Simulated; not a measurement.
# Ag8Se8Ni, r2SCAN: a self-consistent calculation at fixed positions

Program: an electronic-structure code (development build), plane waves with its own PAW datasets. The cell is a crystal's, with a point defect. It was generated, and needn't be a real material.

## Input

Lengths are in Å, energies in eV and positions fractional. Keys for the starting density, mixing and convergence are left out.

```yaml
crystal:
  lattice:
    - [-5.604861, 2.764005, 2.961649]
    - [2.743373, -2.766336, 5.807514]
    - [5.742736, 5.798728, 0.005032]
  atoms:
    - { symbol: Ag, position: [0.997101, 0.986912, 0.003023] }
    - { symbol: Ag, position: [0.99269, 0.006928, 0.50057] }
    - { symbol: Ag, position: [0.007935, 0.50736, 0.757768] }
    - { symbol: Ag, position: [0.998544, 0.505755, 0.259384] }
    - { symbol: Ag, position: [0.498959, 0.745522, 0.129327] }
    - { symbol: Ag, position: [0.495378, 0.750479, 0.616143] }
    - { symbol: Ag, position: [0.502782, 0.259038, 0.390805] }
    - { symbol: Ag, position: [0.493699, 0.245711, 0.876076] }
    - { symbol: Se, position: [0.114716, 0.175602, 0.281428] }
    - { symbol: Se, position: [0.128534, 0.185308, 0.768536] }
    - { symbol: Se, position: [0.114334, 0.693421, 0.02149] }
    - { symbol: Se, position: [0.130584, 0.676798, 0.53341] }
    - { symbol: Se, position: [0.614701, 0.943132, 0.401541] }
    - { symbol: Se, position: [0.622624, 0.937321, 0.907298] }
    - { symbol: Se, position: [0.624259, 0.44126, 0.644243] }
    - { symbol: Se, position: [0.617363, 0.430326, 0.167614] }
    - { symbol: Ni, position: [0.741401, 0.59146, 0.942188] }
kpoints:
  mp_grid: { grid: [3, 3, 3], shift: [0.0, 0.5, 0.0] }
magnetization:
  spin_polarized: false
scf:
  occupations: { method: fermi_dirac }
  lower_state_search: "off"
hamiltonian:
  pseudopotentials: { kind: paw }
  xc: r2scan
total_charge: -1
basis:
  ecutwfc: 500
```

## Result

- Free energy: -110489.1055 eV per cell, -6499.3591 eV per atom (its zero depends on the PAW datasets)
- Energy extrapolated to zero smearing: -110488.9023 eV per cell
- Valence electrons: 299
- k-points at the start of the run: 14
- Spin: not polarised

Electrons near each atom are the smooth valence density's integral over a sphere (radii in Å: Ag 1.40, Se 1.40, Ni 1.38). The spheres may overlap, only waves up to 11 Å⁻¹ are summed, and the values aren't ionic charges.

| Atom | Electrons |
|---|---|
| Ag 1 | 18.34 |
| Ag 2 | 18.29 |
| Ag 3 | 18.34 |
| Ag 4 | 18.27 |
| Ag 5 | 18.28 |
| Ag 6 | 18.32 |
| Ag 7 | 18.38 |
| Ag 8 | 18.28 |
| Se 9 | 15.18 |
| Se 10 | 15.24 |
| Se 11 | 15.39 |
| Se 12 | 15.26 |
| Se 13 | 15.25 |
| Se 14 | 15.24 |
| Se 15 | 15.33 |
| Se 16 | 15.28 |
| Ni 17 | 17.53 |

Long-wave Fourier components of the smooth valence density, as its integral over the cell times exp(-iG·r), in electrons:

| h k l | d, Å | Re | Im |
|---|---|---|---|
| 0 0 1 | 7.814 | 11.1 | 5.60 |
| 0 1 0 | 6.937 | -14.0 | 10.9 |
| 1 0 0 | 6.573 | -1.47 | 15.5 |
| 1 0 -1 | 5.946 | 3.97 | 14.4 |
| 0 1 -1 | 5.296 | -6.65 | 17.6 |
| 1 -1 0 | 5.106 | 9.44 | -14.3 |
| 0 1 1 | 5.085 | -12.1 | 7.66 |
| 1 -1 -1 | 4.714 | 4.06 | -17.2 |
| 1 1 0 | 4.495 | -5.82 | -10.1 |
| 1 0 1 | 4.438 | 0.57 | 15.2 |
| 1 1 -1 | 4.339 | -11.2 | -1.34 |
| 1 -1 1 | 3.938 | 13.3 | -12.6 |
| 0 0 2 | 3.907 | 14.7 | 12.0 |
| 1 0 -2 | 3.887 | 6.37 | 11.4 |

This state isn't known to be the ground state.
